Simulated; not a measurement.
# O7SrAl2B2, PBE: a self-consistent calculation at fixed positions

Program: an electronic-structure code (development build), plane waves with its own PAW datasets. The cell is strained, with displaced atoms. It was generated, and needn't be a real material.

## Input

Lengths are in Å, energies in eV and positions fractional. Keys for the starting density, mixing and convergence are left out.

```yaml
crystal:
  lattice:
    - [2.529924, 4.280494, 0.135004]
    - [-2.412238, 4.212548, 0.086883]
    - [0.039064, -2.622581, 7.935496]
  atoms:
    - { symbol: O, position: [0.511106, 0.515477, 0.504971] }
    - { symbol: O, position: [0.306688, 0.978476, 0.798128] }
    - { symbol: O, position: [0.521763, 0.346865, 0.807154] }
    - { symbol: O, position: [0.977182, 0.506377, 0.808144] }
    - { symbol: O, position: [0.48106, 0.033924, 0.205299] }
    - { symbol: O, position: [0.038355, 0.716791, 0.219586] }
    - { symbol: O, position: [0.643334, 0.505781, 0.208367] }
    - { symbol: Sr, position: [0.993219, 0.96176, 0.99227] }
    - { symbol: Al, position: [0.564777, 0.604353, 0.723537] }
    - { symbol: Al, position: [0.415488, 0.435074, 0.280056] }
    - { symbol: B, position: [0.738928, 0.726697, 0.182764] }
    - { symbol: B, position: [0.252467, 0.286667, 0.776045] }
kpoints:
  mp_grid: { grid: [4, 4, 3], shift: [0.5, 0.5, 0.0] }
magnetization:
  spin_polarized: false
scf:
  occupations: { method: cold, width: 0.0129 }
  lower_state_search: "off"
hamiltonian:
  pseudopotentials: { kind: paw }
  xc: pbe
basis:
  ecutwfc: 420
```

## Result

- Free energy: -8916.9455 eV per cell, -743.0788 eV per atom (its zero depends on the PAW datasets)
- Energy extrapolated to zero smearing: -8916.9455 eV per cell
- Valence electrons: 64
- k-points at the start of the run: 24
- Spin: not polarised

Electrons near each atom are the smooth valence density's integral over a sphere (radii in Å: O 0.95, Sr 1.40, Al 1.40, B 1.15). The spheres may overlap, only waves up to 11 Å⁻¹ are summed, and the values aren't ionic charges.

| Atom | Electrons |
|---|---|
| O 1 | 5.77 |
| O 2 | 5.94 |
| O 3 | 5.91 |
| O 4 | 6.02 |
| O 5 | 5.90 |
| O 6 | 5.91 |
| O 7 | 5.95 |
| Sr 8 | 8.09 |
| Al 9 | 4.64 |
| Al 10 | 4.84 |
| B 11 | 4.71 |
| B 12 | 5.13 |

Long-wave Fourier components of the smooth valence density, as its integral over the cell times exp(-iG·r), in electrons:

| h k l | d, Å | Re | Im |
|---|---|---|---|
| 0 0 1 | 8.000 | 13.3 | 0.26 |
| 1 0 0 | 4.283 | -6.51 | -0.69 |
| 0 1 0 | 4.163 | -5.91 | 3.12 |
| 1 1 -1 | 4.140 | -6.26 | 2.79 |
| 1 1 0 | 4.065 | 4.56 | 0.53 |
| 1 0 -1 | 4.010 | 2.22 | -1.59 |
| 0 0 2 | 4.000 | -18.9 | 2.18 |
| 0 1 -1 | 3.969 | 0.68 | 2.19 |
| 1 0 1 | 3.578 | 16.4 | 1.36 |
| 0 1 1 | 3.468 | 17.6 | -0.81 |
| 1 1 -2 | 3.382 | 14.9 | 0.60 |
| 1 1 1 | 3.263 | 1.19 | 1.48 |
| 0 1 -2 | 3.154 | -0.68 | 1.72 |
| 1 0 -2 | 3.145 | 0.49 | -0.35 |

This state isn't known to be the ground state.
